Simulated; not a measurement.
# Ba2TlDyO6, PBE: a self-consistent calculation at fixed positions

Program: an electronic-structure code (development build), plane waves with its own PAW datasets. The cell is a known structure type with other elements put in, then strained and with its atoms displaced. It was generated, and needn't be a real material.

## Input

Lengths are in Å, energies in eV and positions fractional. Keys for the starting density, mixing and convergence are left out.

```yaml
crystal:
  lattice:
    - [-0.011055, 4.329725, 4.345209]
    - [4.212301, -0.028007, 4.362162]
    - [4.165112, 4.29949, 0.019181]
  atoms:
    - { symbol: Ba, position: [0.23384, 0.269499, 0.248406] }
    - { symbol: Ba, position: [0.751028, 0.741677, 0.746835] }
    - { symbol: Tl, position: [0.011335, 0.009895, 0.976733] }
    - { symbol: Dy, position: [0.478916, 0.511416, 0.512939] }
    - { symbol: O, position: [0.750078, 0.256247, 0.243031] }
    - { symbol: O, position: [0.218336, 0.757867, 0.235705] }
    - { symbol: O, position: [0.248858, 0.74478, 0.777051] }
    - { symbol: O, position: [0.764114, 0.234807, 0.765224] }
    - { symbol: O, position: [0.239169, 0.235738, 0.77078] }
    - { symbol: O, position: [0.775565, 0.761927, 0.248211] }
kpoints:
  mp_grid: { grid: [4, 4, 4], shift: [0.0, 0.5, 0.5] }
magnetization:
  spin_polarized: false
scf:
  occupations: { method: fermi_dirac }
  lower_state_search: "off"
hamiltonian:
  pseudopotentials: { kind: paw }
  xc: pbe
basis:
  ecutwfc: 420
```

## Result

- Free energy: -37353.0837 eV per cell, -3735.3084 eV per atom (its zero depends on the PAW datasets)
- Energy extrapolated to zero smearing: -37352.7304 eV per cell
- Valence electrons: 89
- k-points at the start of the run: 32
- Spin: not polarised

Electrons near each atom are the smooth valence density's integral over a sphere (radii in Å: Ba 1.40, Tl 1.40, Dy 1.40, O 0.95). The spheres may overlap, only waves up to 11 Å⁻¹ are summed, and the values aren't ionic charges.

| Atom | Electrons |
|---|---|
| Ba 1 | 7.35 |
| Ba 2 | 7.35 |
| Tl 3 | 12.13 |
| Dy 4 | 18.11 |
| O 5 | 5.59 |
| O 6 | 5.62 |
| O 7 | 5.72 |
| O 8 | 5.64 |
| O 9 | 5.67 |
| O 10 | 5.58 |

Long-wave Fourier components of the smooth valence density, as its integral over the cell times exp(-iG·r), in electrons:

| h k l | d, Å | Re | Im |
|---|---|---|---|
| 0 1 0 | 4.987 | -6.26 | 0.60 |
| 1 0 0 | 4.960 | -2.76 | -2.74 |
| 1 1 1 | 4.943 | -2.03 | 0.42 |
| 0 0 1 | 4.913 | -3.58 | 2.57 |
| 1 1 0 | 4.344 | 24.0 | 0.83 |
| 1 0 1 | 4.328 | 24.1 | -1.55 |
| 0 1 1 | 4.194 | 23.7 | -0.99 |
| 2 1 1 | 3.067 | 18.4 | 1.17 |
| 0 1 -1 | 3.065 | 17.6 | -1.99 |
| 1 -1 0 | 3.033 | 17.3 | 2.28 |
| 1 2 1 | 3.030 | 17.5 | 0.74 |
| 1 0 -1 | 3.005 | 17.0 | 1.23 |
| 1 1 2 | 2.991 | 17.3 | -0.84 |
| 1 2 0 | 2.619 | -7.84 | -0.91 |

This state isn't known to be the ground state.
